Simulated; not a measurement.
# Au2Se4Sn, PBEsol: a self-consistent calculation at fixed positions

Program: an electronic-structure code (development build), plane waves with its own PAW datasets. The cell is a known structure type with other elements put in, then strained and with its atoms displaced. It was generated, and needn't be a real material.

## Input

Lengths are in Å, energies in eV and positions fractional. Keys for the starting density, mixing and convergence are left out.

```yaml
crystal:
  lattice:
    - [-0.000843, 5.636, 0.022733]
    - [5.648616, -0.000843, -0.00262]
    - [2.826507, 2.794839, -5.64051]
  atoms:
    - { symbol: Au, position: [0.497163, 0.527505, 0.974686] }
    - { symbol: Au, position: [0.228174, 0.740479, 0.501206] }
    - { symbol: Se, position: [0.921237, 0.300389, 0.751498] }
    - { symbol: Se, position: [0.695222, 0.644846, 0.221162] }
    - { symbol: Se, position: [0.424243, 0.926555, 0.750153] }
    - { symbol: Se, position: [0.095489, 0.167153, 0.186793] }
    - { symbol: Sn, position: [0.717714, 0.223636, 0.518551] }
kpoints:
  mp_grid: { grid: [4, 4, 3], shift: [0.0, 0.5, 0.5] }
magnetization:
  spin_polarized: false
scf:
  occupations: { method: fermi_dirac, width: 0.0901 }
  lower_state_search: "off"
hamiltonian:
  pseudopotentials: { kind: paw }
  xc: pbesol
basis:
  ecutwfc: 420
```

## Result

- Free energy: -53656.0560 eV per cell, -7665.1509 eV per atom (its zero depends on the PAW datasets)
- Energy extrapolated to zero smearing: -53655.9772 eV per cell
- Valence electrons: 116
- k-points at the start of the run: 24
- Spin: not polarised

Electrons near each atom are the smooth valence density's integral over a sphere (radii in Å: Au 1.40, Se 1.40, Sn 1.40). The spheres may overlap, only waves up to 11 Å⁻¹ are summed, and the values aren't ionic charges.

| Atom | Electrons |
|---|---|
| Au 1 | 17.91 |
| Au 2 | 17.68 |
| Se 3 | 14.96 |
| Se 4 | 14.92 |
| Se 5 | 15.90 |
| Se 6 | 14.93 |
| Sn 7 | 13.14 |

Long-wave Fourier components of the smooth valence density, as its integral over the cell times exp(-iG·r), in electrons:

| h k l | d, Å | Re | Im |
|---|---|---|---|
| 0 0 1 | 5.650 | -3.59 | 5.38 |
| 1 0 0 | 5.060 | -9.27 | 0.30 |
| 0 1 1 | 5.054 | -7.79 | 2.76 |
| 0 1 0 | 5.051 | -8.24 | -0.42 |
| 1 0 1 | 5.027 | -7.65 | -4.78 |
| 1 -1 0 | 3.990 | -8.56 | 11.3 |
| 1 1 1 | 3.989 | -10.3 | -9.69 |
| 1 -1 -1 | 3.269 | 46.0 | 44.0 |
| 1 1 0 | 3.267 | 21.0 | -37.8 |
| 1 1 2 | 3.251 | 32.9 | 45.6 |
| 1 -1 1 | 3.250 | 32.0 | -34.0 |
| 1 0 -1 | 3.143 | -12.5 | 10.2 |
| 0 1 2 | 3.135 | -20.7 | 4.54 |
| 0 1 -1 | 3.133 | -17.4 | -10.6 |

This state isn't known to be the ground state.
